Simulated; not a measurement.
# CoK2O6H4, a composed functional: a self-consistent calculation at fixed positions

Program: an electronic-structure code (development build), plane waves with its own PAW datasets. The cell is a known structure type with other elements put in, at an estimated volume. It was generated, and needn't be a real material.

## Input

Lengths are in Å, energies in eV and positions fractional. Keys for the starting density, mixing and convergence are left out.

```yaml
crystal:
  lattice:
    - [0.0, 5.48588664, 0.0]
    - [5.48588664, 0.0, 0.0]
    - [2.74294332, 2.74294332, -4.62444432]
  atoms:
    - { symbol: Co, position: [0.5, 0.5, 0.0] }
    - { symbol: K, position: [0.25, 0.75, 0.5] }
    - { symbol: K, position: [0.75, 0.25, 0.5] }
    - { symbol: O, position: [0.3147, 0.3147, 0.3706] }
    - { symbol: O, position: [0.6853, 0.6853, 0.6294] }
    - { symbol: O, position: [0.752, 0.752, 0.0] }
    - { symbol: O, position: [0.752, 0.248, 0.0] }
    - { symbol: O, position: [0.248, 0.248, 0.0] }
    - { symbol: O, position: [0.248, 0.752, 0.0] }
    - { symbol: H, position: [0.874797, 0.874797, 0.0] }
    - { symbol: H, position: [0.874797, 0.125203, 0.0] }
    - { symbol: H, position: [0.125203, 0.125203, 0.0] }
    - { symbol: H, position: [0.125203, 0.874797, 0.0] }
kpoints:
  mp_grid: { grid: [4, 4, 4], shift: [0.0, 0.0, 0.5] }
magnetization:
  spin_polarized: false
scf:
  occupations: { method: fermi_dirac, width: 0.0527 }
  lower_state_search: "off"
hamiltonian:
  pseudopotentials: { kind: paw }
  xc: { exchange: r2scan, correlation: pbesol }
basis:
  ecutwfc: 500
```

## Result

- Free energy: -11703.1425 eV per cell, -900.2417 eV per atom (its zero depends on the PAW datasets)
- Energy extrapolated to zero smearing: -11703.0543 eV per cell
- Valence electrons: 75
- k-points at the start of the run: 11
- Spin: not polarised

Electrons near each atom are the smooth valence density's integral over a sphere (radii in Å: Co 1.39, K 1.40, O 0.95, H 0.66). The spheres may overlap, only waves up to 11 Å⁻¹ are summed, and the values aren't ionic charges.

| Atom | Electrons |
|---|---|
| Co 1 | 18.14 |
| K 2 | 7.85 |
| K 3 | 7.85 |
| O 4 | 5.54 |
| O 5 | 5.54 |
| O 6 | 5.82 |
| O 7 | 5.82 |
| O 8 | 5.82 |
| O 9 | 5.82 |
| H 10 | 1.11 |
| H 11 | 1.11 |
| H 12 | 1.11 |
| H 13 | 1.11 |

Long-wave Fourier components of the smooth valence density, as its integral over the cell times exp(-iG·r), in electrons:

| h k l | d, Å | Re | Im |
|---|---|---|---|
| 0 1 0 | 4.718 | -16.5 | 0.00 |
| 0 1 1 | 4.718 | -16.5 | 0.00 |
| 1 0 0 | 4.718 | -16.5 | 0.00 |
| 1 0 1 | 4.718 | -16.5 | 0.00 |
| 0 0 1 | 4.624 | 18.0 | 0.00 |
| 1 1 1 | 3.879 | 12.5 | 0.00 |
| 1 -1 0 | 3.879 | 12.5 | 0.00 |
| 1 1 0 | 2.972 | 17.0 | 0.00 |
| 1 1 2 | 2.972 | 17.0 | 0.00 |
| 1 -1 1 | 2.972 | 17.0 | 0.00 |
| 1 -1 -1 | 2.972 | 17.0 | 0.00 |
| 0 2 1 | 2.743 | 12.2 | 0.00 |
| 2 0 1 | 2.743 | 12.2 | 0.00 |
| 0 1 2 | 2.688 | -2.34 | 0.00 |

This state isn't known to be the ground state.
